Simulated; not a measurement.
# BiCs2Cl6Na, r2SCAN: a self-consistent calculation at fixed positions

Program: an electronic-structure code (development build), plane waves with its own PAW datasets. The cell is a known structure type with other elements put in, then strained and with its atoms displaced. It was generated, and needn't be a real material.

## Input

Lengths are in Å, energies in eV and positions fractional. Keys for the starting density, mixing and convergence are left out.

```yaml
crystal:
  lattice:
    - [0.113278, 5.207566, 5.307044]
    - [5.261622, 0.069574, 5.350748]
    - [5.274904, 5.264553, 0.056292]
  atoms:
    - { symbol: Bi, position: [0.514984, 0.488032, 0.473406] }
    - { symbol: Cs, position: [0.219064, 0.216021, 0.278766] }
    - { symbol: Cs, position: [0.748107, 0.739459, 0.798221] }
    - { symbol: Cl, position: [0.70674, 0.255736, 0.25372] }
    - { symbol: Cl, position: [0.283105, 0.771346, 0.27065] }
    - { symbol: Cl, position: [0.27741, 0.730173, 0.680651] }
    - { symbol: Cl, position: [0.752434, 0.233199, 0.734773] }
    - { symbol: Cl, position: [0.284136, 0.243864, 0.725837] }
    - { symbol: Cl, position: [0.726391, 0.745913, 0.238131] }
    - { symbol: Na, position: [0.043722, 0.07544, 0.936387] }
kpoints:
  mp_grid: { grid: [3, 3, 3], shift: [0.5, 0.5, 0.5] }
magnetization:
  spin_polarized: false
scf:
  occupations: { method: fermi_dirac }
  lower_state_search: "off"
hamiltonian:
  pseudopotentials: { kind: paw }
  xc: r2scan
basis:
  ecutwfc: 500
```

## Result

- Free energy: -31787.1187 eV per cell, -3178.7119 eV per atom (its zero depends on the PAW datasets)
- Energy extrapolated to zero smearing: -31787.1187 eV per cell
- Valence electrons: 84
- k-points at the start of the run: 14
- Spin: not polarised

Electrons near each atom are the smooth valence density's integral over a sphere (radii in Å: Bi 1.40, Cs 1.40, Cl 1.28, Na 1.40). The spheres may overlap, only waves up to 11 Å⁻¹ are summed, and the values aren't ionic charges.

| Atom | Electrons |
|---|---|
| Bi 1 | 13.13 |
| Cs 2 | 6.69 |
| Cs 3 | 6.69 |
| Cl 4 | 6.36 |
| Cl 5 | 6.42 |
| Cl 6 | 6.39 |
| Cl 7 | 6.29 |
| Cl 8 | 6.37 |
| Cl 9 | 6.31 |
| Na 10 | 8.51 |

Long-wave Fourier components of the smooth valence density, as the integral over the cell of the density times exp(-iG·r), in electrons:

| h k l | d, Å | Re | Im |
|---|---|---|---|
| 1 1 1 | 6.140 | -14.1 | -4.39 |
| 0 0 1 | 6.053 | -8.39 | 0.36 |
| 0 1 0 | 6.030 | -3.55 | -4.54 |
| 1 0 0 | 5.964 | -9.18 | -0.74 |
| 1 1 0 | 5.300 | 16.9 | -8.75 |
| 0 1 1 | 5.210 | 19.1 | 2.02 |
| 1 0 1 | 5.200 | 18.7 | 8.64 |
| 1 2 1 | 3.751 | 12.9 | -7.69 |
| 1 1 2 | 3.726 | 17.2 | 0.47 |
| 2 1 1 | 3.716 | 15.1 | 1.64 |
| 0 1 -1 | 3.708 | 12.5 | -3.95 |
| 1 0 -1 | 3.681 | 14.7 | -2.39 |
| 1 -1 0 | 3.637 | 15.7 | -0.21 |
| 2 2 1 | 3.211 | -3.89 | -5.03 |

This state isn't known to be the ground state.
